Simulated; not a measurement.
# SbOCN, a composed functional: a self-consistent calculation at fixed positions

Program: an electronic-structure code (development build), plane waves with its own PAW datasets. The system is an isolated atom, molecule or cluster in a periodic box.

## Input

Lengths are in Å, energies in eV and positions fractional. Keys for the starting density, mixing and convergence are left out.

```yaml
crystal:
  lattice:
    - [11.74736, 0.0, 0.0]
    - [0.0, 12.934789, 0.0]
    - [0.0, 0.0, 11.599181]
  atoms:
    - { symbol: Sb, position: [0.445612538, 0.503804956, 0.59158258] }
    - { symbol: O, position: [0.403265698, 0.633754568, 0.547409102] }
    - { symbol: C, position: [0.538108006, 0.426643889, 0.483389519] }
    - { symbol: "N", position: [0.596734302, 0.366245432, 0.40841742] }
kpoints:
  mp_grid: { grid: [1, 1, 1], shift: [0.0, 0.0, 0.0] }
magnetization:
  spin_polarized: false
scf:
  occupations: { method: methfessel_paxton, width: 0.0947 }
  lower_state_search: "off"
hamiltonian:
  pseudopotentials: { kind: paw }
  xc: { exchange: pbe, correlation: pbe }
basis:
  ecutwfc: 420
```

## Result

- Free energy: -7680.6655 eV per cell, -1920.1664 eV per atom (its zero depends on the PAW datasets)
- Energy extrapolated to zero smearing: -7680.6655 eV per cell
- Valence electrons: 30
- k-points at the start of the run: 1
- Spin: not polarised

Electrons near each atom are the smooth valence density's integral over a sphere (radii in Å: Sb 1.40, O 0.95, C 1.06, N 1.02). The spheres may overlap, only waves up to 11 Å⁻¹ are summed, and the values aren't ionic charges.

| Atom | Electrons |
|---|---|
| Sb 1 | 13.57 |
| O 2 | 5.55 |
| C 3 | 4.14 |
| N 4 | 4.71 |

Long-wave Fourier components of the smooth valence density, as its integral over the cell times exp(-iG·r), in electrons:

| h k l | d, Å | Re | Im |
|---|---|---|---|
| 0 1 0 | 12.935 | -24.9 | -0.50 |
| 1 0 0 | 11.747 | -26.0 | -4.45 |
| 0 0 1 | 11.599 | -25.5 | 6.27 |
| 1 1 0 | 8.696 | 27.1 | 4.78 |
| 1 -1 0 | 8.696 | 16.7 | 3.62 |
| 0 1 1 | 8.636 | 17.5 | -6.34 |
| 0 1 -1 | 8.636 | 24.7 | 6.48 |
| 1 0 1 | 8.254 | 27.3 | -1.93 |
| 1 0 -1 | 8.254 | 17.1 | 9.65 |
| 1 1 1 | 6.958 | -24.3 | 1.78 |
| 1 1 -1 | 6.958 | -21.9 | -9.31 |
| 1 -1 1 | 6.958 | -21.0 | 2.94 |
| 1 -1 -1 | 6.958 | -6.90 | -9.52 |
| 0 2 0 | 6.467 | 13.6 | 1.01 |

This state isn't known to be the ground state.
